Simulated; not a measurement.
# Mg4Sn4Sr4, a composed functional: a self-consistent calculation at fixed positions

Program: an electronic-structure code (development build), plane waves with its own PAW datasets. The cell is disordered. It was generated, and needn't be a real material.

## Input

Lengths are in Å, energies in eV and positions fractional. Keys for the starting density, mixing and convergence are left out.

```yaml
crystal:
  lattice:
    - [7.389698, -0.637156, -0.217625]
    - [0.803189, 7.784502, 0.202446]
    - [-0.951744, -0.115494, 6.384836]
  atoms:
    - { symbol: Mg, position: [0.892992, 0.82125, 0.354252] }
    - { symbol: Mg, position: [0.571605, 0.092966, 0.491591] }
    - { symbol: Mg, position: [0.935855, 0.18956, 0.421357] }
    - { symbol: Mg, position: [0.261565, 0.683115, 0.362698] }
    - { symbol: Sn, position: [0.962878, 0.529008, 0.635204] }
    - { symbol: Sn, position: [0.253937, 0.211032, 0.203271] }
    - { symbol: Sn, position: [0.990734, 0.486628, 0.085247] }
    - { symbol: Sn, position: [0.236184, 0.981754, 0.622465] }
    - { symbol: Sr, position: [0.388975, 0.402088, 0.731786] }
    - { symbol: Sr, position: [0.495792, 0.877463, 0.054649] }
    - { symbol: Sr, position: [0.87334, 0.105382, 0.915378] }
    - { symbol: Sr, position: [0.61039, 0.460834, 0.268386] }
kpoints:
  mp_grid: { grid: [3, 3, 3], shift: [0.0, 0.5, 0.0] }
magnetization:
  spin_polarized: false
scf:
  occupations: { method: fermi_dirac }
  lower_state_search: "off"
hamiltonian:
  pseudopotentials: { kind: paw }
  xc: { exchange: { pbe: 0.52, slater: 0.48 }, correlation: pbe }
basis:
  ecutwfc: 420
```

## Result

- Free energy: -45241.7725 eV per cell, -3770.1477 eV per atom (its zero depends on the PAW datasets)
- Energy extrapolated to zero smearing: -45241.6307 eV per cell
- Valence electrons: 136
- k-points at the start of the run: 14
- Spin: not polarised

Electrons near each atom are the smooth valence density's integral over a sphere (radii in Å: Mg 1.40, Sn 1.40, Sr 1.40). The spheres may overlap, only waves up to 11 Å⁻¹ are summed, and the values aren't ionic charges.

| Atom | Electrons |
|---|---|
| Mg 1 | 8.92 |
| Mg 2 | 8.98 |
| Mg 3 | 9.01 |
| Mg 4 | 8.95 |
| Sn 5 | 12.25 |
| Sn 6 | 12.32 |
| Sn 7 | 12.27 |
| Sn 8 | 12.27 |
| Sr 9 | 8.04 |
| Sr 10 | 8.07 |
| Sr 11 | 8.07 |
| Sr 12 | 8.14 |

Long-wave Fourier components of the smooth valence density, as the integral over the cell of the density times exp(-iG·r), in electrons:

| h k l | d, Å | Re | Im |
|---|---|---|---|
| 0 1 0 | 7.827 | -0.47 | -13.0 |
| 1 0 0 | 7.306 | 16.9 | -11.5 |
| 0 0 1 | 6.358 | -18.6 | -17.7 |
| 1 1 0 | 5.381 | -13.3 | -3.73 |
| 1 -1 0 | 5.301 | -12.8 | -4.26 |
| 1 0 -1 | 5.272 | -3.89 | 3.12 |
| 0 1 -1 | 4.946 | -9.12 | -5.40 |
| 0 1 1 | 4.924 | -7.35 | -0.16 |
| 1 0 1 | 4.429 | -1.00 | 3.07 |
| 1 1 -1 | 4.403 | -10.6 | -9.18 |
| 1 -1 -1 | 4.343 | -0.58 | 20.6 |
| 0 2 0 | 3.914 | 15.9 | -8.20 |
| 1 1 1 | 3.865 | -10.2 | -4.48 |
| 1 -1 1 | 3.845 | 8.34 | 5.33 |

This state isn't known to be the ground state.
